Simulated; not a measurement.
# Sb8Zn4, r2SCAN: a self-consistent calculation at fixed positions

Program: an electronic-structure code (development build), plane waves with its own PAW datasets. The cell is a known structure type with other elements put in, then strained and with its atoms displaced. It was generated, and needn't be a real material.

## Input

Lengths are in Å, energies in eV and positions fractional. Keys for the starting density, mixing and convergence are left out.

```yaml
crystal:
  lattice:
    - [6.685409, -0.004466, 0.010801]
    - [-0.004835, 7.226442, 0.004291]
    - [-1.004296, 0.004726, 6.825587]
  atoms:
    - { symbol: Sb, position: [0.410429, 0.11029, 0.214847] }
    - { symbol: Sb, position: [0.596681, 0.610395, 0.274687] }
    - { symbol: Sb, position: [0.596055, 0.887243, 0.778116] }
    - { symbol: Sb, position: [0.405767, 0.395434, 0.712965] }
    - { symbol: Zn, position: [0.214644, 0.445791, 0.310109] }
    - { symbol: Zn, position: [0.786982, 0.94371, 0.195738] }
    - { symbol: Zn, position: [0.788631, 0.559006, 0.695345] }
    - { symbol: Zn, position: [0.219004, 0.042604, 0.802376] }
    - { symbol: Sb, position: [0.92933, 0.261385, 0.007932] }
    - { symbol: Sb, position: [0.073087, 0.767437, 0.497817] }
    - { symbol: Sb, position: [0.086413, 0.731842, 0.993212] }
    - { symbol: Sb, position: [0.913834, 0.226312, 0.499031] }
kpoints:
  mp_grid: { grid: [3, 3, 3], shift: [0.5, 0.0, 0.5] }
magnetization:
  spin_polarized: false
scf:
  occupations: { method: gaussian, width: 0.0679 }
  lower_state_search: "off"
hamiltonian:
  pseudopotentials: { kind: paw }
  xc: r2scan
basis:
  ecutwfc: 500
```

## Result

- Free energy: -65291.1595 eV per cell, -5440.9300 eV per atom (its zero depends on the PAW datasets)
- Energy extrapolated to zero smearing: -65291.1439 eV per cell
- Valence electrons: 168
- k-points at the start of the run: 14
- Spin: not polarised

Electrons near each atom are the smooth valence density's integral over a sphere (radii in Å: Sb 1.40, Zn 1.40). The spheres may overlap, only waves up to 11 Å⁻¹ are summed, and the values aren't ionic charges.

| Atom | Electrons |
|---|---|
| Sb 1 | 12.89 |
| Sb 2 | 12.89 |
| Sb 3 | 12.91 |
| Sb 4 | 12.88 |
| Zn 5 | 11.12 |
| Zn 6 | 11.16 |
| Zn 7 | 11.13 |
| Zn 8 | 11.13 |
| Sb 9 | 12.90 |
| Sb 10 | 12.91 |
| Sb 11 | 12.92 |
| Sb 12 | 12.90 |

Long-wave Fourier components of the smooth valence density, as its integral over the cell times exp(-iG·r), in electrons:

| h k l | d, Å | Re | Im |
|---|---|---|---|
| 0 1 0 | 7.226 | 0.85 | 1.77 |
| 0 0 1 | 6.827 | -0.43 | -0.27 |
| 1 0 0 | 6.616 | 12.1 | 0.28 |
| 1 0 -1 | 5.135 | -1.41 | -1.00 |
| 0 1 1 | 4.966 | 12.9 | 0.48 |
| 0 1 -1 | 4.960 | 17.4 | 0.35 |
| 1 -1 0 | 4.883 | 8.01 | 0.57 |
| 1 1 0 | 4.877 | -6.82 | 0.95 |
| 1 0 1 | 4.442 | 0.71 | -1.34 |
| 1 -1 -1 | 4.189 | -23.0 | 0.60 |
| 1 1 -1 | 4.182 | -21.2 | -2.18 |
| 1 1 1 | 3.784 | 7.95 | -1.64 |
| 1 -1 1 | 3.784 | 8.61 | -0.21 |
| 0 2 0 | 3.613 | -2.73 | -0.84 |

This state isn't known to be the ground state.
